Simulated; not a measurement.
# CsNbO3, PBEsol: a self-consistent calculation at fixed positions

Program: an electronic-structure code (development build), plane waves with its own PAW datasets. The cell is a known structure type with other elements put in, then strained and with its atoms displaced. It was generated, and needn't be a real material.

## Input

Lengths are in Å, energies in eV and positions fractional. Keys for the starting density, mixing and convergence are left out.

```yaml
crystal:
  lattice:
    - [-4.102706, 0.062991, 0.117089]
    - [-0.040067, -2.952432, 3.035179]
    - [-0.131949, 2.836778, 2.920346]
  atoms:
    - { symbol: Cs, position: [0.995344, 0.012072, 0.989617] }
    - { symbol: Nb, position: [0.49369, 0.508232, 0.519832] }
    - { symbol: O, position: [0.995766, 0.464794, 0.473287] }
    - { symbol: O, position: [0.494224, 0.970843, 0.491838] }
    - { symbol: O, position: [0.496104, 0.482719, 0.961626] }
kpoints:
  mp_grid: { grid: [5, 4, 5], shift: [0.0, 0.5, 0.5] }
magnetization:
  spin_polarized: true
  magnetic_field: -35.19
scf:
  occupations: { method: fermi_dirac }
hamiltonian:
  pseudopotentials: { kind: paw }
  xc: pbesol
basis:
  ecutwfc: 420
```

## Result

- Free energy: -11767.8083 eV per cell, -2353.5617 eV per atom (its zero depends on the PAW datasets)
- Energy extrapolated to zero smearing: -11767.8083 eV per cell
- Valence electrons: 40
- k-points at the start of the run: 50
- Spin: collinear, with every site's spin moment under 0.01 μB

Electrons near each atom are the smooth valence density's integral over a sphere (radii in Å: Cs 1.40, Nb 1.40, O 0.95). The spheres may overlap, only waves up to 11 Å⁻¹ are summed, and the values aren't ionic charges.

| Atom | Electrons |
|---|---|
| Cs 1 | 6.83 |
| Nb 2 | 11.89 |
| O 3 | 5.67 |
| O 4 | 5.66 |
| O 5 | 5.75 |

Long-wave Fourier components of the smooth valence density, as its integral over the cell times exp(-iG·r), in electrons:

| h k l | d, Å | Re | Im |
|---|---|---|---|
| 0 1 0 | 4.232 | -8.88 | -0.64 |
| 1 0 0 | 4.096 | -8.86 | -0.38 |
| 0 0 1 | 4.064 | -8.94 | 1.54 |
| 1 0 1 | 2.980 | 5.22 | -1.99 |
| 0 1 1 | 2.972 | 5.00 | -2.14 |
| 1 1 0 | 2.969 | 5.18 | -1.73 |
| 1 -1 0 | 2.918 | 4.89 | 2.04 |
| 0 1 -1 | 2.892 | 4.78 | 0.33 |
| 1 0 -1 | 2.798 | 4.48 | 2.42 |
| 1 1 1 | 2.475 | 7.43 | 4.84 |
| 1 -1 1 | 2.400 | 7.71 | 0.59 |
| 1 -1 -1 | 2.342 | 7.14 | -4.24 |
| 1 1 -1 | 2.326 | 7.40 | -0.21 |
| 0 2 0 | 2.116 | 14.2 | 2.75 |

This state isn't known to be the ground state.
